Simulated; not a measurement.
# Pb2Br2F2, r2SCAN: a self-consistent calculation at fixed positions

Program: an electronic-structure code (development build), plane waves with its own PAW datasets. The cell is a known structure type with other elements put in, then strained and with its atoms displaced. It was generated, and needn't be a real material.

## Input

Lengths are in Å, energies in eV and positions fractional. Keys for the starting density, mixing and convergence are left out.

```yaml
crystal:
  lattice:
    - [4.059204, -0.093126, -0.107022]
    - [-0.093126, 4.086303, -0.037897]
    - [-0.222257, -0.078701, 8.589918]
  atoms:
    - { symbol: Pb, position: [0.232664, 0.252437, 0.185539] }
    - { symbol: Pb, position: [0.750929, 0.752385, 0.838223] }
    - { symbol: Br, position: [0.24571, 0.271352, 0.67356] }
    - { symbol: Br, position: [0.743842, 0.73748, 0.373104] }
    - { symbol: F, position: [0.759241, 0.230412, 0.984622] }
    - { symbol: F, position: [0.254423, 0.691685, 0.016816] }
kpoints:
  mp_grid: { grid: [5, 5, 2], shift: [0.5, 0.5, 0.0] }
magnetization:
  spin_polarized: false
scf:
  occupations: { method: fermi_dirac }
  lower_state_search: "off"
hamiltonian:
  pseudopotentials: { kind: paw }
  xc: r2scan
basis:
  ecutwfc: 500
```

## Result

- Free energy: -31051.8690 eV per cell, -5175.3115 eV per atom (its zero depends on the PAW datasets)
- Energy extrapolated to zero smearing: -31051.8690 eV per cell
- Valence electrons: 56
- k-points at the start of the run: 26
- Spin: not polarised

Electrons near each atom are the smooth valence density's integral over a sphere (radii in Å: Pb 1.40, Br 1.40, F 0.96). The spheres may overlap, only waves up to 11 Å⁻¹ are summed, and the values aren't ionic charges.

| Atom | Electrons |
|---|---|
| Pb 1 | 11.72 |
| Pb 2 | 11.77 |
| Br 3 | 6.09 |
| Br 4 | 6.04 |
| F 5 | 6.72 |
| F 6 | 6.72 |

Long-wave Fourier components of the smooth valence density, as its integral over the cell times exp(-iG·r), in electrons:

| h k l | d, Å | Re | Im |
|---|---|---|---|
| 0 0 1 | 8.580 | 17.8 | 0.21 |
| 0 0 2 | 4.290 | -1.66 | 2.43 |
| 0 1 0 | 4.082 | -2.40 | -0.34 |
| 1 0 0 | 4.052 | 1.20 | 0.04 |
| 1 0 -1 | 3.741 | 11.2 | 0.85 |
| 0 1 -1 | 3.716 | 7.26 | -0.36 |
| 0 1 1 | 3.658 | -9.07 | 0.14 |
| 1 0 1 | 3.591 | -9.75 | -0.28 |
| 1 0 -2 | 3.027 | 19.2 | 4.01 |
| 0 1 -2 | 2.988 | 14.0 | 2.20 |
| 1 -1 0 | 2.945 | 9.64 | 4.36 |
| 0 1 2 | 2.928 | -15.6 | 3.66 |
| 1 0 2 | 2.871 | -18.9 | 2.56 |
| 0 0 3 | 2.860 | 1.00 | 0.88 |

This state isn't known to be the ground state.
